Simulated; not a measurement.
# O4Ag2Fe2, r2SCAN: a self-consistent calculation at fixed positions

Program: an electronic-structure code (development build), plane waves with its own PAW datasets. The cell is a known structure type with other elements put in, at an estimated volume. It was generated, and needn't be a real material.

## Input

Lengths are in Å, energies in eV and positions fractional. Keys for the starting density, mixing and convergence are left out.

```yaml
crystal:
  lattice:
    - [3.00177592, 1.38774577, 0.0]
    - [-3.00177592, 4.16323732, 0.0]
    - [1.79202404, 0.0, -5.51954087]
  atoms:
    - { symbol: O, position: [0.21855, 0.92715, 0.301] }
    - { symbol: O, position: [0.71855, 0.42715, 0.301] }
    - { symbol: O, position: [0.28145, 0.57285, 0.699] }
    - { symbol: O, position: [0.78145, 0.07285, 0.699] }
    - { symbol: Ag, position: [0.0, 0.0, 0.0] }
    - { symbol: Ag, position: [0.5, 0.5, 0.0] }
    - { symbol: Fe, position: [0.25, 0.25, 0.5] }
    - { symbol: Fe, position: [0.75, 0.75, 0.5] }
kpoints:
  mp_grid: { grid: [6, 4, 3], shift: [0.0, 0.5, 0.5] }
magnetization:
  spin_polarized: true
scf:
  occupations: { method: fermi_dirac }
hamiltonian:
  pseudopotentials: { kind: paw }
  xc: r2scan
basis:
  ecutwfc: 500
```

## Result

- Free energy: -26450.5249 eV per cell, -3306.3156 eV per atom (its zero depends on the PAW datasets)
- Energy extrapolated to zero smearing: -26450.5118 eV per cell
- Valence electrons: 94
- k-points at the start of the run: 36 (the crystal's symmetry wasn't imposed)
- Spin: collinear
- Total spin moment of the cell: about 0.0 μB

Electrons near each atom are the smooth valence density's integral over a sphere (radii in Å: O 0.95, Ag 1.40, Fe 1.40). The spheres may overlap, only waves up to 11 Å⁻¹ are summed, and the values aren't ionic charges. The spin moments are the program's own, from other spheres that don't overlap.

| Atom | Electrons | Spin moment, μB |
|---|---|---|
| O 1 | 5.74 | 0.00 |
| O 2 | 5.74 | 0.00 |
| O 3 | 5.74 | 0.00 |
| O 4 | 5.74 | 0.00 |
| Ag 5 | 18.07 | 0.00 |
| Ag 6 | 18.07 | 0.00 |
| Fe 7 | 16.70 | -2.48 |
| Fe 8 | 16.70 | 2.48 |

Long-wave Fourier components of the smooth valence density, as the integral over the cell of the density times exp(-iG·r), in electrons:

| h k l | d, Å | Re | Im |
|---|---|---|---|
| 0 0 1 | 5.519 | -2.01 | 0.00 |
| 1 -1 1 | 2.932 | -11.8 | 0.00 |
| 1 -1 0 | 2.855 | 41.7 | 0.00 |
| 0 0 2 | 2.760 | 31.8 | 0.00 |
| 0 2 0 | 2.496 | 11.0 | 0.00 |
| 1 1 0 | 2.496 | 11.0 | 0.00 |
| 0 2 -1 | 2.399 | 26.4 | 0.00 |
| 1 1 1 | 2.399 | 26.4 | 0.00 |
| 1 -1 2 | 2.386 | 52.0 | 0.00 |
| 1 -1 -1 | 2.266 | 15.0 | 0.00 |
| 0 2 1 | 2.167 | 44.4 | 0.00 |
| 1 1 -1 | 2.167 | 44.4 | 0.00 |
| 0 2 -2 | 1.990 | -0.08 | 0.00 |
| 1 1 2 | 1.990 | -0.11 | 0.00 |

This state isn't known to be the ground state.
